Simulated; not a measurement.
# O8Ni2Mn4, a composed functional: a self-consistent calculation at fixed positions

Program: an electronic-structure code (development build), plane waves with its own PAW datasets. The cell is a slab in vacuum. It was generated, and needn't be a real material.

## Input

Lengths are in Å, energies in eV and positions fractional. Keys for the starting density, mixing and convergence are left out.

```yaml
crystal:
  lattice:
    - [5.812717, 0.0, 0.0]
    - [-0.00027, -5.985253, 0.0]
    - [0.0, 0.0, 15.740918]
  atoms:
    - { symbol: O, position: [0.980471, 0.749477, 0.243893] }
    - { symbol: O, position: [0.252247, 0.927612, 0.107427] }
    - { symbol: O, position: [0.923772, 0.234574, 0.235589] }
    - { symbol: O, position: [0.678361, 0.974915, 0.107547] }
    - { symbol: O, position: [0.640442, 0.409305, 0.089319] }
    - { symbol: O, position: [0.427368, 0.202994, 0.227385] }
    - { symbol: O, position: [0.217239, 0.452322, 0.090601] }
    - { symbol: O, position: [0.444559, 0.712453, 0.235415] }
    - { symbol: Ni, position: [0.98469, 0.954461, 0.040602] }
    - { symbol: Ni, position: [0.958594, 0.427846, 0.164524] }
    - { symbol: Mn, position: [0.465036, 0.68373, 0.10112] }
    - { symbol: Mn, position: [0.72102, 0.004634, 0.243195] }
    - { symbol: Mn, position: [0.434467, 0.168758, 0.101243] }
    - { symbol: Mn, position: [0.18167, 0.951753, 0.233744] }
kpoints:
  mp_grid: { grid: [3, 3, 1], shift: [0.0, 0.5, 0.0] }
magnetization:
  spin_polarized: false
scf:
  occupations: { method: gaussian, width: 0.028 }
  lower_state_search: "off"
hamiltonian:
  pseudopotentials: { kind: paw }
  xc:
    exchange: { pbe: { weight: 1.0, kappa: 0.635, mu: 0.1534 } }
    correlation: lda
basis:
  ecutwfc: 420
```

## Result

- Free energy: -31831.0679 eV per cell, -2273.6477 eV per atom (its zero depends on the PAW datasets)
- Energy extrapolated to zero smearing: -31831.0612 eV per cell
- Valence electrons: 144
- k-points at the start of the run: 5
- Spin: not polarised

Electrons near each atom are the smooth valence density's integral over a sphere (radii in Å: O 0.95, Ni 1.38, Mn 1.40). The spheres may overlap, only waves up to 11 Å⁻¹ are summed, and the values aren't ionic charges.

| Atom | Electrons |
|---|---|
| O 1 | 5.62 |
| O 2 | 5.78 |
| O 3 | 5.77 |
| O 4 | 5.65 |
| O 5 | 5.59 |
| O 6 | 5.53 |
| O 7 | 5.57 |
| O 8 | 5.44 |
| Ni 9 | 17.35 |
| Ni 10 | 18.28 |
| Mn 11 | 14.78 |
| Mn 12 | 14.64 |
| Mn 13 | 15.60 |
| Mn 14 | 15.21 |

Long-wave Fourier components of the smooth valence density, as its integral over the cell times exp(-iG·r), in electrons:

| h k l | d, Å | Re | Im |
|---|---|---|---|
| 0 0 1 | 15.741 | 73.5 | -104 |
| 0 0 2 | 7.870 | -27.9 | -80.0 |
| 0 1 0 | 5.985 | 29.1 | 0.30 |
| 1 0 0 | 5.813 | 5.52 | -4.29 |
| 0 1 1 | 5.595 | 8.86 | -19.7 |
| 0 1 -1 | 5.595 | 11.6 | 19.1 |
| 1 0 1 | 5.453 | -2.04 | -8.38 |
| 1 0 -1 | 5.453 | 1.77 | -1.85 |
| 0 0 3 | 5.247 | -30.6 | -10.8 |
| 0 1 2 | 4.764 | -11.3 | 1.33 |
| 0 1 -2 | 4.764 | -2.00 | 3.56 |
| 1 0 2 | 4.676 | -11.4 | 2.64 |
| 1 0 -2 | 4.676 | 1.26 | -9.65 |
| 1 -1 0 | 4.170 | -3.51 | -0.22 |

This state isn't known to be the ground state.
